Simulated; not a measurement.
# NBiCa3, a composed functional: a self-consistent calculation at fixed positions

Program: an electronic-structure code (development build), plane waves with its own PAW datasets. The cell is a known structure type with other elements put in, at an estimated volume, with no exact symmetry. It was generated, and needn't be a real material.

## Input

Lengths are in Å, energies in eV and positions fractional. Keys for the starting density, mixing and convergence are left out.

```yaml
crystal:
  lattice:
    - [4.82799855, 0.07069207, 0.10938758]
    - [0.07069207, 4.88188356, -0.05299817]
    - [0.10938758, -0.05299817, 5.04734439]
  atoms:
    - { symbol: "N", position: [0.544133, 0.528054, 0.473002] }
    - { symbol: Bi, position: [0.946843, 0.991265, 0.040565] }
    - { symbol: Ca, position: [0.051372, 0.515155, 0.500376] }
    - { symbol: Ca, position: [0.425605, 0.01826, 0.490768] }
    - { symbol: Ca, position: [0.501308, 0.494326, 0.964103] }
kpoints:
  mp_grid: { grid: [2, 2, 2], shift: [0, 0, 0] }
magnetization:
  spin_polarized: false
scf:
  occupations: { method: cold, width: 0.158 }
hamiltonian:
  pseudopotentials: { kind: paw }
  xc:
    exchange: pbe
    correlation: pbe
    exx: { coeff: 0.111, omega: 0.18 }
basis:
  ecutwfc: 420
```

## Result

The hybrid ran on the mesh above. Its free energy and density were then corrected to a 4×4×4 mesh, by adding the change that a PBE run showed between the two meshes.

- Free energy: -18237.8217 eV per cell, -3647.5643 eV per atom (its zero depends on the PAW datasets)
- Valence electrons: 50
- k-points at the start of the run: 8
- Spin: not polarised

Electrons near each atom are the smooth valence density's integral over a sphere (radii in Å: N 1.02, Bi 1.40, Ca 1.40). The spheres may overlap, only waves up to 11 Å⁻¹ are summed, and the values aren't ionic charges.

| Atom | Electrons |
|---|---|
| N 1 | 4.71 |
| Bi 2 | 12.99 |
| Ca 3 | 8.56 |
| Ca 4 | 8.52 |
| Ca 5 | 8.48 |

Long-wave Fourier components of the smooth valence density, as its integral over the cell times exp(-iG·r), in electrons:

| h k l | d, Å | Re | Im |
|---|---|---|---|
| 0 0 1 | 5.043 | -1.09 | -2.48 |
| 0 1 0 | 4.879 | -0.61 | 1.05 |
| 1 0 0 | 4.823 | -0.69 | -0.71 |
| 1 0 1 | 3.566 | 6.71 | 4.16 |
| 0 1 -1 | 3.546 | 6.64 | 3.17 |
| 1 1 0 | 3.482 | 6.83 | 2.27 |
| 0 1 1 | 3.468 | 6.96 | -3.74 |
| 1 0 -1 | 3.410 | 4.90 | 9.13 |
| 1 -1 0 | 3.380 | 7.54 | -0.19 |
| 1 1 1 | 2.888 | 19.4 | 3.28 |
| 1 -1 1 | 2.871 | 19.0 | 2.93 |
| 1 1 -1 | 2.844 | 18.5 | 4.72 |
| 1 -1 -1 | 2.749 | 17.6 | 4.51 |
| 0 0 2 | 2.521 | 22.2 | 0.49 |

This state isn't known to be the ground state.
